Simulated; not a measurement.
# Mg, PBE: a self-consistent calculation at fixed positions

Program: an electronic-structure code (development build), plane waves with its own PAW datasets. The system is an isolated atom, molecule or cluster in a periodic box.

## Input

Lengths are in Å, energies in eV and positions fractional. Keys for the starting density, mixing and convergence are left out.

```yaml
crystal:
  lattice:
    - [7.916948, 0.0, 0.0]
    - [0.0, 8.749121, 0.0]
    - [0.0, 0.0, 8.132099]
  atoms:
    - { symbol: Mg, position: [0.426698, 0.762003, 0.617593] }
kpoints:
  mp_grid: { grid: [1, 1, 1], shift: [0.0, 0.0, 0.0] }
magnetization:
  spin_polarized: false
scf:
  occupations: { method: fermi_dirac }
  lower_state_search: "off"
hamiltonian:
  pseudopotentials: { kind: paw }
  xc: pbe
basis:
  ecutwfc: 420
```

## Result

- Free energy: -1922.3659 eV per cell, -1922.3659 eV per atom (its zero depends on the PAW datasets)
- Energy extrapolated to zero smearing: -1922.3659 eV per cell
- Valence electrons: 10
- k-points at the start of the run: 1
- Spin: not polarised

Electrons near each atom are the smooth valence density's integral over a sphere (radii in Å: Mg 1.40). The spheres may overlap, only waves up to 11 Å⁻¹ are summed, and the values aren't ionic charges.

| Atom | Electrons |
|---|---|
| Mg 1 | 8.70 |

Long-wave Fourier components of the smooth valence density, as its integral over the cell times exp(-iG·r), in electrons:

| h k l | d, Å | Re | Im |
|---|---|---|---|
| 0 1 0 | 8.749 | 0.71 | 9.35 |
| 0 0 1 | 8.132 | -6.86 | 6.25 |
| 1 0 0 | 7.917 | -8.28 | -4.11 |
| 0 1 1 | 5.957 | -6.40 | -6.04 |
| 0 1 -1 | 5.957 | 5.42 | -6.93 |
| 1 1 0 | 5.870 | 3.29 | -8.13 |
| 1 -1 0 | 5.870 | -4.48 | 7.54 |
| 1 0 1 | 5.673 | 8.37 | -2.39 |
| 1 0 -1 | 5.673 | 3.16 | 8.11 |
| 1 1 1 | 4.760 | 2.89 | 7.81 |
| 1 1 -1 | 4.760 | -7.51 | 3.60 |
| 1 -1 1 | 4.760 | -1.68 | -8.16 |
| 1 -1 -1 | 4.760 | 7.97 | -2.43 |
| 0 2 0 | 4.375 | -8.05 | 1.22 |

This state isn't known to be the ground state.
